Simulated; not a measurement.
# Cu2Si2Dy2, PBE: a self-consistent calculation at fixed positions

Program: an electronic-structure code (development build), plane waves with its own PAW datasets. The cell is a known structure type with other elements put in, then strained and with its atoms displaced. It was generated, and needn't be a real material.

## Input

Lengths are in Å, energies in eV and positions fractional. Keys for the starting density, mixing and convergence are left out.

```yaml
crystal:
  lattice:
    - [4.000192, 0.021293, 0.002541]
    - [-1.981656, 3.466815, 0.121156]
    - [0.00479, 0.266516, 7.47594]
  atoms:
    - { symbol: Cu, position: [0.333726, 0.672207, 0.746506] }
    - { symbol: Cu, position: [0.660874, 0.340927, 0.253031] }
    - { symbol: Si, position: [0.335095, 0.670173, 0.245471] }
    - { symbol: Si, position: [0.659844, 0.326772, 0.750584] }
    - { symbol: Dy, position: [0.999504, 0.99379, 0.995981] }
    - { symbol: Dy, position: [0.992702, 0.999412, 0.497726] }
kpoints:
  mp_grid: { grid: [5, 5, 3], shift: [0.5, 0.0, 0.5] }
magnetization:
  spin_polarized: true
scf:
  occupations: { method: fermi_dirac }
hamiltonian:
  pseudopotentials: { kind: paw }
  xc: pbe
basis:
  ecutwfc: 420
```

## Result

- Free energy: -35736.0680 eV per cell, -5956.0113 eV per atom (its zero depends on the PAW datasets)
- Energy extrapolated to zero smearing: -35735.8905 eV per cell
- Valence electrons: 86
- k-points at the start of the run: 38
- Spin: collinear
- Total spin moment of the cell: about 9.7 μB

Electrons near each atom are the smooth valence density's integral over a sphere (radii in Å: Cu 1.40, Si 1.40, Dy 1.40). The spheres may overlap, only waves up to 11 Å⁻¹ are summed, and the values aren't ionic charges. The spin moments are the program's own, from other spheres that don't overlap.

| Atom | Electrons | Spin moment, μB |
|---|---|---|
| Cu 1 | 18.96 | 0.02 |
| Cu 2 | 18.96 | 0.02 |
| Si 3 | 3.68 | 0.00 |
| Si 4 | 3.69 | 0.00 |
| Dy 5 | 17.87 | 4.75 |
| Dy 6 | 17.86 | 4.75 |

Long-wave Fourier components of the smooth valence density, as its integral over the cell times exp(-iG·r), in electrons:

| h k l | d, Å | Re | Im |
|---|---|---|---|
| 0 0 1 | 7.462 | -0.64 | 0.20 |
| 0 0 2 | 3.731 | -6.50 | 0.96 |
| 1 0 0 | 3.482 | 10.0 | 0.38 |
| 0 1 0 | 3.471 | 10.5 | 1.23 |
| 1 -1 0 | 3.450 | 11.3 | -0.79 |
| 0 1 1 | 3.236 | -23.2 | 1.70 |
| 1 0 1 | 3.200 | 23.6 | -0.01 |
| 1 -1 -1 | 3.174 | 24.1 | 0.36 |
| 1 0 -1 | 3.112 | -22.9 | -1.07 |
| 1 -1 1 | 3.091 | -23.5 | -2.36 |
| 0 1 -1 | 3.065 | 23.5 | -0.79 |
| 0 1 2 | 2.636 | 38.1 | 0.83 |
| 1 0 2 | 2.593 | 36.0 | 1.71 |
| 1 -1 -2 | 2.578 | 34.7 | -0.17 |

This state isn't known to be the ground state. An open f shell has many self-consistent states, and a run often ends in a higher one.
